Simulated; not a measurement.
# CsCrO3, HSE06: a self-consistent calculation at fixed positions

Program: an electronic-structure code (development build), plane waves with its own PAW datasets. The cell is a known structure type with other elements put in, at an estimated volume. It was generated, and needn't be a real material.

## Input

Lengths are in Å, energies in eV and positions fractional. Keys for the starting density, mixing and convergence are left out.

```yaml
crystal:
  lattice:
    - [4.24709666, 0.0, 0.0]
    - [0.0, 4.24709666, 0.0]
    - [0.0, 0.0, 4.31784003]
  atoms:
    - { symbol: Cs, position: [0.0, 0.0, 0.0], spin: 0.0 }
    - { symbol: Cr, position: [0.5, 0.5, 0.523], spin: 3.0 }
    - { symbol: O, position: [0.5, 0.5, 0.061], spin: 0.0 }
    - { symbol: O, position: [0.5, 0.0, 0.563], spin: 0.0 }
    - { symbol: O, position: [0.0, 0.5, 0.563], spin: 0.0 }
kpoints:
  mp_grid: { grid: [4, 4, 4], shift: [0, 0, 0] }
magnetization:
  spin_polarized: true
scf:
  occupations: { method: fermi_dirac }
hamiltonian:
  pseudopotentials: { kind: paw }
  xc: hse06
basis:
  ecutwfc: 420
```

## Result

- Free energy: -10751.1377 eV per cell, -2150.2275 eV per atom (its zero depends on the PAW datasets)
- Energy extrapolated to zero smearing: -10751.1344 eV per cell
- Valence electrons: 41
- k-points at the start of the run: 18
- Spin: collinear
- Total spin moment of the cell: about 1.0 μB

Electrons near each atom are the smooth valence density's integral over a sphere (radii in Å: Cs 1.40, Cr 1.40, O 0.95). The spheres may overlap, only waves up to 11 Å⁻¹ are summed, and the values aren't ionic charges. The spin moments are the program's own, from other spheres that don't overlap.

| Atom | Electrons | Spin moment, μB |
|---|---|---|
| Cs 1 | 6.76 | -0.06 |
| Cr 2 | 13.10 | 2.47 |
| O 3 | 5.44 | -0.77 |
| O 4 | 5.59 | -0.13 |
| O 5 | 5.44 | -0.80 |

Long-wave Fourier components of the smooth valence density, as its integral over the cell times exp(-iG·r), in electrons:

| h k l | d, Å | Re | Im |
|---|---|---|---|
| 0 0 1 | 4.318 | -10.6 | 3.67 |
| 0 1 0 | 4.247 | -10.9 | 0.00 |
| 1 0 0 | 4.247 | -11.2 | 0.00 |
| 0 1 1 | 3.028 | 7.87 | 0.43 |
| 0 1 -1 | 3.028 | 7.87 | -0.43 |
| 1 0 1 | 3.028 | 8.32 | 0.26 |
| 1 0 -1 | 3.028 | 8.32 | -0.26 |
| 1 1 0 | 3.003 | 7.56 | 0.00 |
| 1 -1 0 | 3.003 | 7.56 | 0.00 |
| 1 1 1 | 2.466 | 4.36 | -3.24 |
| 1 1 -1 | 2.466 | 4.36 | 3.24 |
| 1 -1 1 | 2.466 | 4.36 | -3.24 |
| 1 -1 -1 | 2.466 | 4.36 | 3.24 |
| 0 0 2 | 2.159 | 14.6 | -8.83 |

This state isn't known to be the ground state. A hybrid can settle in a wrong state on a partly filled d or f shell, so these values are doubtful.
